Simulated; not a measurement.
# PdNiO2, a composed functional: a self-consistent calculation at fixed positions

Program: an electronic-structure code (development build), plane waves with its own PAW datasets. The cell is a known structure type with other elements put in, at an estimated volume. It was generated, and needn't be a real material.

## Input

Lengths are in Å, energies in eV and positions fractional. Keys for the starting density, mixing and convergence are left out.

```yaml
crystal:
  lattice:
    - [1.421846, 2.462708, 0.0]
    - [-1.421846, 2.462708, 0.0]
    - [0.0, -1.641805, 5.957262]
  atoms:
    - { symbol: Pd, position: [0.0, 0.0, 0.0], spin: 1.0 }
    - { symbol: Ni, position: [0.5, 0.5, 0.5], spin: 2.0 }
    - { symbol: O, position: [0.11215, 0.11215, 0.33645] }
    - { symbol: O, position: [0.88785, 0.88785, 0.66355] }
kpoints:
  mp_grid: { grid: [7, 7, 3], shift: [0, 0, 0] }
magnetization:
  spin_polarized: true
scf:
  occupations: { method: fermi_dirac }
hamiltonian:
  pseudopotentials: { kind: paw }
  xc:
    exchange: hjs_pbesol
    correlation: pbesol
    exx: { coeff: 0.15, omega: 0.182 }
basis:
  ecutwfc: 420
```

## Result

- Free energy: -13850.3937 eV per cell, -3462.5984 eV per atom (its zero depends on the PAW datasets)
- Energy extrapolated to zero smearing: -13850.3712 eV per cell
- Valence electrons: 48
- k-points at the start of the run: 44
- Spin: collinear
- Total spin moment of the cell: about -1.2 μB

Electrons near each atom are the smooth valence density's integral over a sphere (radii in Å: Pd 1.40, Ni 1.38, O 0.95). The spheres may overlap, only waves up to 11 Å⁻¹ are summed, and the values aren't ionic charges. The spin moments are the program's own, from other spheres that don't overlap.

| Atom | Electrons | Spin moment, μB |
|---|---|---|
| Pd 1 | 17.38 | -0.08 |
| Ni 2 | 18.80 | -1.03 |
| O 3 | 5.72 | -0.01 |
| O 4 | 5.72 | -0.01 |

Long-wave Fourier components of the smooth valence density, as its integral over the cell times exp(-iG·r), in electrons:

| h k l | d, Å | Re | Im |
|---|---|---|---|
| 0 0 1 | 5.957 | -6.33 | 0.00 |
| 0 0 2 | 2.979 | 20.9 | 0.00 |
| 0 1 0 | 2.440 | 3.16 | 0.00 |
| 1 0 0 | 2.440 | 3.16 | 0.00 |
| 1 1 -1 | 2.440 | 3.16 | 0.00 |
| 0 1 -1 | 2.374 | 22.2 | 0.00 |
| 1 0 -1 | 2.374 | 22.2 | 0.00 |
| 1 1 0 | 2.374 | 22.2 | 0.00 |
| 0 1 1 | 2.157 | 13.1 | 0.00 |
| 1 0 1 | 2.157 | 13.1 | 0.00 |
| 1 1 -2 | 2.157 | 13.1 | 0.00 |
| 0 1 -2 | 2.028 | -8.63 | 0.00 |
| 1 0 -2 | 2.028 | -8.63 | 0.00 |
| 1 1 1 | 2.028 | -8.63 | 0.00 |

This state isn't known to be the ground state.
